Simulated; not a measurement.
# Re4Co4B4, PBE: a self-consistent calculation at fixed positions

Program: an electronic-structure code (development build), plane waves with its own PAW datasets. The cell is strained, with displaced atoms. It was generated, and needn't be a real material.

## Input

Lengths are in Å, energies in eV and positions fractional. Keys for the starting density, mixing and convergence are left out.

```yaml
crystal:
  lattice:
    - [5.772875, -0.040424, 0.023613]
    - [-0.023054, 3.35009, -0.016534]
    - [0.027401, -0.033643, 6.829298]
  atoms:
    - { symbol: Re, position: [0.064012, 0.27917, 0.234348] }
    - { symbol: Re, position: [0.517148, 0.75593, 0.670709] }
    - { symbol: Re, position: [0.491973, 0.233752, 0.323225] }
    - { symbol: Re, position: [0.02185, 0.887356, 0.811167] }
    - { symbol: Co, position: [0.106863, 0.293247, 0.573905] }
    - { symbol: Co, position: [0.349933, 0.733831, 0.062179] }
    - { symbol: Co, position: [0.598445, 0.184505, 0.931001] }
    - { symbol: Co, position: [0.853194, 0.7162, 0.439189] }
    - { symbol: B, position: [0.729088, 0.330813, 0.625116] }
    - { symbol: B, position: [0.764073, 0.699738, 0.136804] }
    - { symbol: B, position: [0.252078, 0.284724, 0.866413] }
    - { symbol: B, position: [0.202553, 0.756059, 0.353964] }
kpoints:
  mp_grid: { grid: [3, 5, 3], shift: [0.0, 0.0, 0.0] }
magnetization:
  spin_polarized: false
scf:
  occupations: { method: tetrahedron }
  lower_state_search: "off"
hamiltonian:
  pseudopotentials: { kind: paw }
  xc: pbe
basis:
  ecutwfc: 420
```

## Result

- Free energy: -64596.5620 eV per cell, -5383.0468 eV per atom (its zero depends on the PAW datasets)
- Valence electrons: 140
- k-points at the start of the run: 23
- Spin: not polarised

Electrons near each atom are the smooth valence density's integral over a sphere (radii in Å: Re 1.40, Co 1.39, B 1.15). The spheres may overlap, only waves up to 11 Å⁻¹ are summed, and the values aren't ionic charges.

| Atom | Electrons |
|---|---|
| Re 1 | 14.26 |
| Re 2 | 13.98 |
| Re 3 | 13.71 |
| Re 4 | 13.98 |
| Co 5 | 17.80 |
| Co 6 | 17.43 |
| Co 7 | 17.28 |
| Co 8 | 17.73 |
| B 9 | 3.41 |
| B 10 | 2.65 |
| B 11 | 3.35 |
| B 12 | 3.50 |

Long-wave Fourier components of the smooth valence density, as its integral over the cell times exp(-iG·r), in electrons:

| h k l | d, Å | Re | Im |
|---|---|---|---|
| 0 0 1 | 6.829 | -5.74 | 0.43 |
| 1 0 0 | 5.772 | -0.68 | -6.72 |
| 1 0 1 | 4.426 | -26.1 | -8.16 |
| 1 0 -1 | 4.391 | -17.8 | -7.11 |
| 0 0 2 | 3.414 | 8.51 | 3.60 |
| 0 1 0 | 3.350 | 2.53 | -1.67 |
| 0 1 -1 | 3.019 | 14.5 | -7.20 |
| 0 1 1 | 2.996 | 6.82 | 9.88 |
| 1 0 2 | 2.949 | -23.7 | 3.84 |
| 1 0 -2 | 2.929 | 14.8 | 4.36 |
| 1 -1 0 | 2.915 | 0.40 | 4.19 |
| 2 0 0 | 2.886 | 23.3 | -9.82 |
| 1 1 0 | 2.880 | -8.17 | 1.25 |
| 1 -1 1 | 2.693 | -27.9 | 1.72 |

This state isn't known to be the ground state.
